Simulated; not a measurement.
# AuAgCs2Cl6Br, a composed functional: a self-consistent calculation at fixed positions

Program: an electronic-structure code (development build), plane waves with its own PAW datasets. The cell is a crystal's, with a point defect. It was generated, and needn't be a real material.

## Input

Lengths are in Å, energies in eV and positions fractional. Keys for the starting density, mixing and convergence are left out.

```yaml
crystal:
  lattice:
    - [-0.129211, 7.603822, 0.190965]
    - [8.098098, -0.129211, 0.002578]
    - [3.982521, 3.594858, -5.613555]
  atoms:
    - { symbol: Au, position: [0.014434, 0.987755, 0.023704] }
    - { symbol: Ag, position: [0.492743, 0.48923, 0.987188] }
    - { symbol: Cs, position: [0.747899, 0.236763, 0.503061] }
    - { symbol: Cs, position: [0.221047, 0.748044, 0.515985] }
    - { symbol: Cl, position: [0.286071, 0.269821, 0.408597] }
    - { symbol: Cl, position: [0.729816, 0.731276, 0.570288] }
    - { symbol: Cl, position: [0.201819, 0.212387, 0.012109] }
    - { symbol: Cl, position: [0.221337, 0.766631, 0.994881] }
    - { symbol: Cl, position: [0.750161, 0.766784, 0.021324] }
    - { symbol: Cl, position: [0.78004, 0.225974, 0.972906] }
    - { symbol: Br, position: [0.94073, 0.721397, 0.311729] }
kpoints:
  mp_grid: { grid: [3, 3, 3], shift: [0.5, 0.0, 0.0] }
magnetization:
  spin_polarized: false
scf:
  occupations: { method: gaussian, width: 0.143 }
  lower_state_search: "off"
hamiltonian:
  pseudopotentials: { kind: paw }
  xc: { exchange: pbe, correlation: vwn5 }
total_charge: 2
basis:
  ecutwfc: 420
```

## Result

- Free energy: -41777.3592 eV per cell, -3797.9417 eV per atom (its zero depends on the PAW datasets)
- Energy extrapolated to zero smearing: -41777.3280 eV per cell
- Valence electrons: 103
- k-points at the start of the run: 14
- Spin: not polarised

Electrons near each atom are the smooth valence density's integral over a sphere (radii in Å: Au 1.40, Ag 1.40, Cs 1.40, Cl 1.28, Br 1.40). The spheres may overlap, only waves up to 11 Å⁻¹ are summed, and the values aren't ionic charges.

| Atom | Electrons |
|---|---|
| Au 1 | 18.27 |
| Ag 2 | 17.81 |
| Cs 3 | 6.65 |
| Cs 4 | 6.66 |
| Cl 5 | 6.12 |
| Cl 6 | 6.45 |
| Cl 7 | 6.24 |
| Cl 8 | 6.24 |
| Cl 9 | 6.06 |
| Cl 10 | 6.05 |
| Br 11 | 7.39 |

Long-wave Fourier components of the smooth valence density, as its integral over the cell times exp(-iG·r), in electrons:

| h k l | d, Å | Re | Im |
|---|---|---|---|
| 0 1 0 | 6.608 | 1.32 | 5.61 |
| 0 1 1 | 6.596 | 4.47 | -4.82 |
| 1 0 0 | 6.473 | 7.83 | 0.17 |
| 1 0 1 | 6.181 | -1.75 | -11.0 |
| 0 0 1 | 5.705 | 30.9 | -6.10 |
| 1 -1 0 | 5.632 | 32.9 | -8.05 |
| 1 1 1 | 5.449 | 36.2 | 0.70 |
| 1 -1 -1 | 4.082 | 34.2 | 5.53 |
| 0 2 1 | 4.047 | 29.4 | 6.69 |
| 1 1 0 | 4.016 | 27.5 | 5.17 |
| 1 -1 1 | 3.938 | 24.9 | -4.00 |
| 1 1 2 | 3.869 | 28.6 | -2.62 |
| 2 0 1 | 3.797 | 28.8 | -7.09 |
| 1 -2 -1 | 3.474 | -3.73 | -0.84 |

This state isn't known to be the ground state.
